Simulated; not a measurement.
# Ba2CuBrO2, r2SCANh: a self-consistent calculation at fixed positions

Program: an electronic-structure code (development build), plane waves with its own PAW datasets. The cell is strained, with displaced atoms. It was generated, and needn't be a real material.

## Input

Lengths are in Å, energies in eV and positions fractional. Keys for the starting density, mixing and convergence are left out.

```yaml
crystal:
  lattice:
    - [4.37252, 0.165895, 0.030085]
    - [-2.042591, 3.640929, -0.005021]
    - [-2.06946, 1.18485, 9.844916]
  atoms:
    - { symbol: Ba, position: [0.769475, 0.252753, 0.240496] }
    - { symbol: Ba, position: [0.281009, 0.761725, 0.751179] }
    - { symbol: Cu, position: [0.523889, 0.500102, 0.502178], spin: 1.0 }
    - { symbol: Br, position: [0.0177, 0.000792, 0.001288] }
    - { symbol: O, position: [0.425694, 0.567331, 0.31289] }
    - { symbol: O, position: [0.528695, 0.42991, 0.687853] }
kpoints:
  mp_grid: { grid: [3, 3, 1], shift: [0, 0, 0] }
magnetization:
  spin_polarized: true
scf:
  occupations: { method: fermi_dirac, width: 0.0263 }
hamiltonian:
  pseudopotentials: { kind: paw }
  xc: r2scanh
basis:
  ecutwfc: 500
```

## Result

The hybrid ran on the mesh above. Its free energy and density were then corrected to a 5×5×2 mesh, by adding the change that an r2SCAN run showed between the two meshes.

- Free energy: -22496.9250 eV per cell, -3749.4875 eV per atom (its zero depends on the PAW datasets)
- Valence electrons: 58
- k-points at the start of the run: 5
- Spin: collinear, with every site's spin moment under 0.01 μB

Electrons near each atom are the smooth valence density's integral over a sphere (radii in Å: Ba 1.40, Cu 1.40, Br 1.40, O 0.95). The spheres may overlap, only waves up to 11 Å⁻¹ are summed, and the values aren't ionic charges.

| Atom | Electrons |
|---|---|
| Ba 1 | 7.36 |
| Ba 2 | 7.42 |
| Cu 3 | 18.94 |
| Br 4 | 6.14 |
| O 5 | 5.66 |
| O 6 | 5.71 |

Long-wave Fourier components of the smooth valence density, as its integral over the cell times exp(-iG·r), in electrons:

| h k l | d, Å | Re | Im |
|---|---|---|---|
| 0 0 1 | 9.856 | -15.9 | 0.22 |
| 0 0 2 | 4.928 | 1.49 | -1.16 |
| 1 0 0 | 3.868 | -21.9 | 0.53 |
| 1 0 -1 | 3.752 | 17.0 | 0.16 |
| 0 1 0 | 3.685 | -20.9 | -0.09 |
| 1 -1 -1 | 3.611 | -21.1 | 0.51 |
| 0 1 1 | 3.608 | 17.8 | -0.05 |
| 1 -1 0 | 3.544 | 17.5 | -0.75 |
| 1 0 1 | 3.466 | 28.2 | -3.98 |
| 0 1 -1 | 3.314 | 26.3 | -0.37 |
| 0 0 3 | 3.285 | -3.54 | 0.40 |
| 1 -1 -2 | 3.256 | 25.8 | -3.45 |
| 1 0 -2 | 3.231 | -7.58 | 2.25 |
| 0 1 2 | 3.153 | -9.08 | 0.36 |

This state isn't known to be the ground state.
